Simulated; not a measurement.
# Sr2B4C4, r2SCAN: a self-consistent calculation at fixed positions

Program: an electronic-structure code (development build), plane waves with its own PAW datasets. The cell is a known structure type with other elements put in, at an estimated volume. It was generated, and needn't be a real material.

## Input

Lengths are in Å, energies in eV and positions fractional. Keys for the starting density, mixing and convergence are left out.

```yaml
crystal:
  lattice:
    - [0.0, 4.434145, 2.841832]
    - [0.0, -4.434145, 2.841832]
    - [5.056076, 0.0, -2.841832]
  atoms:
    - { symbol: Sr, position: [0.0, 0.0, 0.0] }
    - { symbol: Sr, position: [0.75, 0.25, 0.5] }
    - { symbol: B, position: [0.323, 0.677, 0.0] }
    - { symbol: B, position: [0.677, 0.323, 0.0] }
    - { symbol: B, position: [0.427, 0.573, 0.5] }
    - { symbol: B, position: [0.073, 0.927, 0.5] }
    - { symbol: C, position: [0.3698, 0.3698, 0.7396] }
    - { symbol: C, position: [0.6302, 0.6302, 0.2604] }
    - { symbol: C, position: [0.3802, 0.8802, 0.7604] }
    - { symbol: C, position: [0.1198, 0.6198, 0.2396] }
kpoints:
  mp_grid: { grid: [4, 4, 4], shift: [0.5, 0.5, 0.5] }
magnetization:
  spin_polarized: false
scf:
  occupations: { method: fermi_dirac, width: 0.1107 }
  lower_state_search: "off"
hamiltonian:
  pseudopotentials: { kind: paw }
  xc: r2scan
basis:
  ecutwfc: 500
```

## Result

- Free energy: -8732.2868 eV per cell, -873.2287 eV per atom (its zero depends on the PAW datasets)
- Energy extrapolated to zero smearing: -8732.2527 eV per cell
- Valence electrons: 48
- k-points at the start of the run: 15
- Spin: not polarised

Electrons near each atom are the smooth valence density's integral over a sphere (radii in Å: Sr 1.40, B 1.15, C 1.06). The spheres may overlap, only waves up to 11 Å⁻¹ are summed, and the values aren't ionic charges.

| Atom | Electrons |
|---|---|
| Sr 1 | 8.08 |
| Sr 2 | 8.08 |
| B 3 | 2.54 |
| B 4 | 2.54 |
| B 5 | 2.54 |
| B 6 | 2.54 |
| C 7 | 3.50 |
| C 8 | 3.50 |
| C 9 | 3.50 |
| C 10 | 3.50 |

Long-wave Fourier components of the smooth valence density, as its integral over the cell times exp(-iG·r), in electrons:

| h k l | d, Å | Re | Im |
|---|---|---|---|
| 0 1 0 | 4.325 | 0.47 | -0.47 |
| 0 1 -1 | 4.325 | 0.47 | 0.47 |
| 1 0 0 | 4.325 | 0.47 | 0.47 |
| 1 0 -1 | 4.325 | 0.47 | -0.47 |
| 1 -1 1 | 3.334 | 5.90 | 0.00 |
| 1 -1 -1 | 3.334 | 5.90 | 0.00 |
| 0 1 1 | 2.756 | 6.46 | 6.46 |
| 0 1 -2 | 2.756 | 6.46 | -6.46 |
| 1 0 1 | 2.756 | 6.46 | -6.46 |
| 1 0 -2 | 2.756 | 6.46 | 6.46 |
| 1 -2 0 | 2.539 | 2.90 | -2.90 |
| 1 -2 1 | 2.539 | 2.90 | 2.90 |
| 2 -1 0 | 2.539 | 2.90 | -2.90 |
| 2 -1 -1 | 2.539 | 2.90 | 2.90 |

This state isn't known to be the ground state.
